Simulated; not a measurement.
# Tl4Zr2, r2SCAN: a self-consistent calculation at fixed positions

Program: an electronic-structure code (development build), plane waves with its own PAW datasets. The cell is a known structure type with other elements put in, at an estimated volume. It was generated, and needn't be a real material.

## Input

Lengths are in Å, energies in eV and positions fractional. Keys for the starting density, mixing and convergence are left out.

```yaml
crystal:
  lattice:
    - [2.415005, 4.182909, 0.0]
    - [-2.415005, 4.182909, 0.0]
    - [0.0, 0.0, 7.821875]
  atoms:
    - { symbol: Tl, position: [0.3333, 0.3334, 0.452] }
    - { symbol: Tl, position: [0.6666, 0.6667, 0.952] }
    - { symbol: Tl, position: [0.3333, 0.3334, 0.048] }
    - { symbol: Tl, position: [0.6667, 0.6667, 0.548] }
    - { symbol: Zr, position: [0.0, 0.0, 0.25] }
    - { symbol: Zr, position: [0.0, 0.0, 0.75] }
kpoints:
  mp_grid: { grid: [4, 4, 3], shift: [0.0, 0.0, 0.0] }
magnetization:
  spin_polarized: false
scf:
  occupations: { method: fermi_dirac }
  lower_state_search: "off"
hamiltonian:
  pseudopotentials: { kind: paw }
  xc: r2scan
basis:
  ecutwfc: 500
```

## Result

- Free energy: -54222.1812 eV per cell, -9037.0302 eV per atom (its zero depends on the PAW datasets)
- Energy extrapolated to zero smearing: -54222.1237 eV per cell
- Valence electrons: 76
- k-points at the start of the run: 17
- Spin: not polarised

Electrons near each atom are the smooth valence density's integral over a sphere (radii in Å: Tl 1.40, Zr 1.40). The spheres may overlap, only waves up to 11 Å⁻¹ are summed, and the values aren't ionic charges.

| Atom | Electrons |
|---|---|
| Tl 1 | 11.44 |
| Tl 2 | 11.44 |
| Tl 3 | 11.44 |
| Tl 4 | 11.44 |
| Zr 5 | 9.76 |
| Zr 6 | 9.76 |

Long-wave Fourier components of the smooth valence density, as its integral over the cell times exp(-iG·r), in electrons:

| h k l | d, Å | Re | Im |
|---|---|---|---|
| 0 1 0 | 4.183 | -2.45 | 0.01 |
| 1 0 0 | 4.183 | -2.45 | 0.00 |
| 1 1 0 | 4.183 | -2.45 | 0.00 |
| 0 0 2 | 3.911 | 13.9 | 0.00 |
| 0 1 1 | 3.689 | -8.63 | 0.00 |
| 0 1 -1 | 3.689 | 8.63 | 0.00 |
| 1 0 1 | 3.689 | -8.64 | 0.00 |
| 1 0 -1 | 3.689 | 8.63 | 0.00 |
| 1 1 1 | 3.689 | 8.64 | 0.00 |
| 1 1 -1 | 3.689 | -8.63 | 0.00 |
| 0 1 2 | 2.857 | -21.6 | 0.00 |
| 0 1 -2 | 2.857 | -21.6 | 0.00 |
| 1 0 2 | 2.857 | -21.6 | 0.00 |
| 1 0 -2 | 2.857 | -21.6 | 0.00 |

This state isn't known to be the ground state.
